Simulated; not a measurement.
# In4O6, PBE: a self-consistent calculation at fixed positions

Program: an electronic-structure code (development build), plane waves with its own PAW datasets. The cell matches entry 4343793 of the Crystallography Open Database, at 1.040 times its volume per atom.

## Input

Lengths are in Å, energies in eV and positions fractional. Keys for the starting density, mixing and convergence are left out.

```yaml
crystal:
  lattice:
    - [2.77937, 4.814009, 0.0]
    - [-2.77937, 4.814009, 0.0]
    - [0.0, -3.209339, 4.899908]
  atoms:
    - { symbol: In, position: [0.35731, 0.35731, 0.07193] }
    - { symbol: In, position: [0.14269, 0.14269, 0.42807] }
    - { symbol: In, position: [0.64269, 0.64269, 0.92807] }
    - { symbol: In, position: [0.85731, 0.85731, 0.57193] }
    - { symbol: O, position: [0.548, 0.952, 0.75] }
    - { symbol: O, position: [0.25, 0.548, 0.75] }
    - { symbol: O, position: [0.952, 0.25, 0.75] }
    - { symbol: O, position: [0.452, 0.048, 0.25] }
    - { symbol: O, position: [0.75, 0.452, 0.25] }
    - { symbol: O, position: [0.048, 0.75, 0.25] }
kpoints:
  mp_grid: { grid: [4, 4, 4], shift: [0.0, 0.0, 0.0] }
magnetization:
  spin_polarized: false
scf:
  occupations: { method: fermi_dirac }
  lower_state_search: "off"
hamiltonian:
  pseudopotentials: { kind: paw }
  xc: pbe
basis:
  ecutwfc: 420
```

## Result

- Free energy: -25796.4460 eV per cell, -2579.6446 eV per atom (its zero depends on the PAW datasets)
- Energy extrapolated to zero smearing: -25796.4452 eV per cell
- Valence electrons: 88
- k-points at the start of the run: 13
- Spin: not polarised

Electrons near each atom are the smooth valence density's integral over a sphere (radii in Å: In 1.40, O 0.95). The spheres may overlap, only waves up to 11 Å⁻¹ are summed, and the values aren't ionic charges.

| Atom | Electrons |
|---|---|
| In 1 | 11.57 |
| In 2 | 11.57 |
| In 3 | 11.57 |
| In 4 | 11.57 |
| O 5 | 5.67 |
| O 6 | 5.67 |
| O 7 | 5.67 |
| O 8 | 5.67 |
| O 9 | 5.67 |
| O 10 | 5.67 |

Long-wave Fourier components of the smooth valence density, as its integral over the cell times exp(-iG·r), in electrons:

| h k l | d, Å | Re | Im |
|---|---|---|---|
| 0 1 -1 | 4.027 | -12.3 | 0.00 |
| 1 0 -1 | 4.027 | -12.3 | 0.00 |
| 1 1 0 | 4.027 | -12.3 | 0.00 |
| 0 1 1 | 2.921 | -22.9 | 0.00 |
| 1 0 1 | 2.921 | -22.9 | 0.00 |
| 1 1 -2 | 2.921 | -22.9 | 0.00 |
| 1 2 -1 | 2.779 | 16.0 | 0.00 |
| 1 -1 0 | 2.779 | 16.0 | 0.00 |
| 2 1 -1 | 2.779 | 16.0 | 0.00 |
| 0 0 2 | 2.450 | -7.54 | 0.00 |
| 1 2 0 | 2.417 | -18.8 | 0.00 |
| 1 2 -2 | 2.417 | 18.8 | 0.00 |
| 1 -1 1 | 2.417 | -18.8 | 0.00 |
| 1 -1 -1 | 2.417 | 18.8 | 0.00 |

This state isn't known to be the ground state.
